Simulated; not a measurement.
# CrSI3, a composed functional: a self-consistent calculation at fixed positions

Program: an electronic-structure code (development build), plane waves with its own PAW datasets. The system is an isolated atom, molecule or cluster in a periodic box.

## Input

Lengths are in Å, energies in eV and positions fractional. Keys for the starting density, mixing and convergence are left out.

```yaml
crystal:
  lattice:
    - [10.549432, 0.0, 0.0]
    - [0.0, 10.549432, 0.0]
    - [0.0, 0.0, 10.549432]
  atoms:
    - { symbol: Cr, position: [0.5, 0.5, 0.5] }
    - { symbol: S, position: [0.624786296, 0.624786296, 0.624786296] }
    - { symbol: I, position: [0.645724791, 0.354275209, 0.354275209] }
    - { symbol: I, position: [0.354275209, 0.645724791, 0.354275209] }
    - { symbol: I, position: [0.354275209, 0.354275209, 0.645724791] }
kpoints:
  mp_grid: { grid: [1, 1, 1], shift: [0.0, 0.0, 0.0] }
magnetization:
  spin_polarized: false
scf:
  occupations: { method: methfessel_paxton, width: 0.0202 }
  lower_state_search: "off"
hamiltonian:
  pseudopotentials: { kind: paw }
  xc: { exchange: { slater: 0.57, pbe: 0.43 }, correlation: lda }
basis:
  ecutwfc: 420
```

## Result

- Free energy: -26595.5309 eV per cell, -5319.1062 eV per atom (its zero depends on the PAW datasets)
- Energy extrapolated to zero smearing: -26595.5289 eV per cell
- Valence electrons: 71
- k-points at the start of the run: 1
- Spin: not polarised

Electrons near each atom are the smooth valence density's integral over a sphere (radii in Å: Cr 1.40, S 1.32, I 1.40). The spheres may overlap, only waves up to 11 Å⁻¹ are summed, and the values aren't ionic charges.

| Atom | Electrons |
|---|---|
| Cr 1 | 13.05 |
| S 2 | 4.99 |
| I 3 | 15.01 |
| I 4 | 15.01 |
| I 5 | 15.01 |

Long-wave Fourier components of the smooth valence density, as its integral over the cell times exp(-iG·r), in electrons:

| h k l | d, Å | Re | Im |
|---|---|---|---|
| 0 0 1 | 10.549 | -46.9 | -8.83 |
| 0 1 0 | 10.549 | -46.9 | -8.83 |
| 1 0 0 | 10.549 | -46.9 | -8.83 |
| 0 1 1 | 7.460 | 39.6 | 9.63 |
| 0 1 -1 | 7.460 | 25.5 | 0.00 |
| 1 0 1 | 7.460 | 39.6 | 9.63 |
| 1 0 -1 | 7.460 | 25.5 | 0.00 |
| 1 1 0 | 7.460 | 39.6 | 9.63 |
| 1 -1 0 | 7.460 | 25.5 | 0.00 |
| 1 1 1 | 6.091 | -35.7 | -31.3 |
| 1 1 -1 | 6.091 | -20.1 | 21.0 |
| 1 -1 1 | 6.091 | -20.1 | 21.0 |
| 1 -1 -1 | 6.091 | -20.1 | -21.0 |
| 0 0 2 | 5.275 | 1.20 | 9.01 |

This state isn't known to be the ground state.
